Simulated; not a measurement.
# B2O6Li2Cd2, a composed functional: a self-consistent calculation at fixed positions

Program: an electronic-structure code (development build), plane waves with its own PAW datasets. The cell is disordered. It was generated, and needn't be a real material.

## Input

Lengths are in Å, energies in eV and positions fractional. Keys for the starting density, mixing and convergence are left out.

```yaml
crystal:
  lattice:
    - [5.400726, -0.061851, -0.122133]
    - [-0.458181, 5.844541, -0.28404]
    - [1.631499, -1.623116, 4.347722]
  atoms:
    - { symbol: B, position: [0.073725, 0.212527, 0.028918] }
    - { symbol: B, position: [0.207644, 0.884745, 0.619755] }
    - { symbol: O, position: [0.109802, 0.064216, 0.391844] }
    - { symbol: O, position: [0.864108, 0.920221, 0.593912] }
    - { symbol: O, position: [0.344419, 0.609226, 0.115337] }
    - { symbol: O, position: [0.396114, 0.327696, 0.122406] }
    - { symbol: Li, position: [0.637898, 0.611975, 0.352666] }
    - { symbol: Li, position: [0.046386, 0.626579, 0.893832] }
    - { symbol: Cd, position: [0.444942, 0.260635, 0.60187] }
    - { symbol: Cd, position: [0.483053, 0.923254, 0.967083] }
    - { symbol: O, position: [0.779142, 0.955589, 0.264117] }
    - { symbol: O, position: [0.038822, 0.578956, 0.377114] }
kpoints:
  mp_grid: { grid: [4, 4, 4], shift: [0.5, 0.5, 0.0] }
magnetization:
  spin_polarized: false
scf:
  occupations: { method: fermi_dirac, width: 0.1226 }
  lower_state_search: "off"
hamiltonian:
  pseudopotentials: { kind: paw }
  xc: { exchange: { rpbe: 0.63, slater: 0.37 }, correlation: pbe }
basis:
  ecutwfc: 420
```

## Result

- Free energy: -20435.6599 eV per cell, -1702.9717 eV per atom (its zero depends on the PAW datasets)
- Energy extrapolated to zero smearing: -20435.5120 eV per cell
- Valence electrons: 88
- k-points at the start of the run: 32
- Spin: not polarised

Electrons near each atom are the smooth valence density's integral over a sphere (radii in Å: B 1.15, O 0.95, Li 1.40, Cd 1.40). The spheres may overlap, only waves up to 11 Å⁻¹ are summed, and the values aren't ionic charges.

| Atom | Electrons |
|---|---|
| B 1 | 2.17 |
| B 2 | 2.36 |
| O 3 | 5.42 |
| O 4 | 5.41 |
| O 5 | 5.47 |
| O 6 | 5.51 |
| Li 7 | 2.91 |
| Li 8 | 2.70 |
| Cd 9 | 18.73 |
| Cd 10 | 18.87 |
| O 11 | 5.42 |
| O 12 | 5.40 |

Long-wave Fourier components of the smooth valence density, as its integral over the cell times exp(-iG·r), in electrons:

| h k l | d, Å | Re | Im |
|---|---|---|---|
| 0 1 0 | 5.382 | 16.5 | -3.42 |
| 1 0 0 | 5.122 | -23.2 | -12.6 |
| 0 0 1 | 4.297 | -1.12 | -2.55 |
| 0 1 -1 | 4.268 | -1.70 | 9.03 |
| 1 0 1 | 3.940 | -12.5 | -13.6 |
| 1 -1 1 | 3.829 | -8.97 | 16.1 |
| 1 1 0 | 3.791 | -13.9 | 18.3 |
| 1 -1 0 | 3.634 | 3.12 | -3.41 |
| 1 1 -1 | 2.914 | -3.74 | -10.0 |
| 1 0 -1 | 2.885 | -13.1 | 4.82 |
| 0 1 1 | 2.857 | 9.64 | 16.9 |
| 0 2 -1 | 2.832 | 17.7 | 19.4 |
| 1 1 1 | 2.777 | -9.07 | -18.2 |
| 0 2 0 | 2.691 | 3.14 | 7.59 |

This state isn't known to be the ground state.
